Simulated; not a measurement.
# Rb4Te4Mo2, r2SCAN: a self-consistent calculation at fixed positions

Program: an electronic-structure code (development build), plane waves with its own PAW datasets. The cell is a known structure type with other elements put in, at an estimated volume. It was generated, and needn't be a real material.

## Input

Lengths are in Å, energies in eV and positions fractional. Keys for the starting density, mixing and convergence are left out.

```yaml
crystal:
  lattice:
    - [0.0, 0.0, 6.90329]
    - [7.72026, 0.0, 0.0]
    - [3.86013, 7.198891, -3.451645]
  atoms:
    - { symbol: Rb, position: [0.14753, 0.19177, 0.29506] }
    - { symbol: Rb, position: [0.85247, 0.80823, 0.70494] }
    - { symbol: Rb, position: [0.35247, 0.48683, 0.70494] }
    - { symbol: Rb, position: [0.64753, 0.51317, 0.29506] }
    - { symbol: Te, position: [0.89752, 0.29268, 0.79504] }
    - { symbol: Te, position: [0.10248, 0.70732, 0.20496] }
    - { symbol: Te, position: [0.60248, 0.08772, 0.20496] }
    - { symbol: Te, position: [0.39752, 0.91228, 0.79504] }
    - { symbol: Mo, position: [0.25, 0.0, 0.0] }
    - { symbol: Mo, position: [0.75, 0.0, 0.0] }
kpoints:
  mp_grid: { grid: [3, 3, 3], shift: [0.0, 0.0, 0.0] }
magnetization:
  spin_polarized: false
scf:
  occupations: { method: cold, width: 0.0548 }
  lower_state_search: "off"
hamiltonian:
  pseudopotentials: { kind: paw }
  xc: r2scan
basis:
  ecutwfc: 500
```

## Result

- Free energy: -51031.0510 eV per cell, -5103.1051 eV per atom (its zero depends on the PAW datasets)
- Energy extrapolated to zero smearing: -51031.0491 eV per cell
- Valence electrons: 128
- k-points at the start of the run: 8
- Spin: not polarised

Electrons near each atom are the smooth valence density's integral over a sphere (radii in Å: Rb 1.40, Te 1.40, Mo 1.40). The spheres may overlap, only waves up to 11 Å⁻¹ are summed, and the values aren't ionic charges.

| Atom | Electrons |
|---|---|
| Rb 1 | 7.47 |
| Rb 2 | 7.47 |
| Rb 3 | 7.47 |
| Rb 4 | 7.47 |
| Te 5 | 14.23 |
| Te 6 | 14.23 |
| Te 7 | 14.23 |
| Te 8 | 14.23 |
| Mo 9 | 12.53 |
| Mo 10 | 12.53 |

Long-wave Fourier components of the smooth valence density, as its integral over the cell times exp(-iG·r), in electrons:

| h k l | d, Å | Re | Im |
|---|---|---|---|
| 0 0 1 | 7.199 | 32.8 | 0.00 |
| 0 1 0 | 6.804 | 32.0 | 0.00 |
| 0 1 1 | 6.804 | 32.0 | 0.00 |
| 1 1 1 | 4.186 | 24.0 | 0.00 |
| 1 1 -1 | 4.186 | -24.0 | 0.00 |
| 1 -1 0 | 4.186 | -24.0 | 0.00 |
| 1 -1 -2 | 4.186 | 24.0 | 0.00 |
| 0 1 2 | 4.076 | 24.7 | 0.00 |
| 0 1 -1 | 4.076 | 24.7 | 0.00 |
| 0 2 1 | 3.860 | -23.8 | 0.00 |
| 0 0 2 | 3.599 | -35.8 | 0.00 |
| 2 0 -1 | 3.452 | 44.2 | 0.00 |
| 0 2 0 | 3.402 | 11.0 | 0.00 |
| 0 2 2 | 3.402 | 11.0 | 0.00 |

This state isn't known to be the ground state.
